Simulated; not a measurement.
# Cs2Sb2O4, PBE: a self-consistent calculation at fixed positions

Program: an electronic-structure code (development build), plane waves with its own PAW datasets. The cell matches entry 2007633 of the Crystallography Open Database, at 0.973 times its volume per atom.

## Input

Lengths are in Å, energies in eV and positions fractional. Keys for the starting density, mixing and convergence are left out.

```yaml
crystal:
  lattice:
    - [4.014247, 4.84169, 0.0]
    - [4.014247, -4.84169, 0.0]
    - [2.919887, 0.0, -4.690996]
  atoms:
    - { symbol: Cs, position: [0.64782, 0.35218, 0.75] }
    - { symbol: Cs, position: [0.35218, 0.64782, 0.25] }
    - { symbol: Sb, position: [0.08025, 0.91975, 0.75] }
    - { symbol: Sb, position: [0.91975, 0.08025, 0.25] }
    - { symbol: O, position: [0.7868, 0.8742, 0.7015] }
    - { symbol: O, position: [0.1258, 0.2132, 0.7985] }
    - { symbol: O, position: [0.2132, 0.1258, 0.2985] }
    - { symbol: O, position: [0.8742, 0.7868, 0.2015] }
kpoints:
  mp_grid: { grid: [3, 3, 4], shift: [0.0, 0.0, 0.5] }
magnetization:
  spin_polarized: false
scf:
  occupations: { method: gaussian, width: 0.0108 }
  lower_state_search: "off"
hamiltonian:
  pseudopotentials: { kind: paw }
  xc: pbe
basis:
  ecutwfc: 420
```

## Result

- Free energy: -26581.9079 eV per cell, -3322.7385 eV per atom (its zero depends on the PAW datasets)
- Energy extrapolated to zero smearing: -26581.9079 eV per cell
- Valence electrons: 72
- k-points at the start of the run: 12
- Spin: not polarised

Electrons near each atom are the smooth valence density's integral over a sphere (radii in Å: Cs 1.40, Sb 1.40, O 0.95). The spheres may overlap, only waves up to 11 Å⁻¹ are summed, and the values aren't ionic charges.

| Atom | Electrons |
|---|---|
| Cs 1 | 6.71 |
| Cs 2 | 6.71 |
| Sb 3 | 13.58 |
| Sb 4 | 13.58 |
| O 5 | 5.73 |
| O 6 | 5.73 |
| O 7 | 5.73 |
| O 8 | 5.73 |

Long-wave Fourier components of the smooth valence density, as the integral over the cell of the density times exp(-iG·r), in electrons:

| h k l | d, Å | Re | Im |
|---|---|---|---|
| 0 1 0 | 5.574 | 24.6 | 0.00 |
| 1 0 0 | 5.574 | 24.6 | 0.00 |
| 1 -1 0 | 4.842 | 27.8 | 0.00 |
| 0 1 1 | 4.736 | -1.19 | 0.00 |
| 1 0 1 | 4.736 | 1.19 | 0.00 |
| 1 1 0 | 3.408 | 16.5 | 0.00 |
| 1 -1 1 | 3.369 | 13.7 | 0.00 |
| 1 -1 -1 | 3.369 | -13.7 | 0.00 |
| 0 2 1 | 3.042 | -28.4 | 0.00 |
| 2 0 1 | 3.042 | 28.4 | 0.00 |
| 0 1 -1 | 3.006 | 0.39 | 0.00 |
| 1 0 -1 | 3.006 | -0.39 | 0.00 |
| 1 -2 0 | 2.917 | 11.7 | 0.00 |
| 2 -1 0 | 2.917 | 11.7 | 0.00 |

This state isn't known to be the ground state.
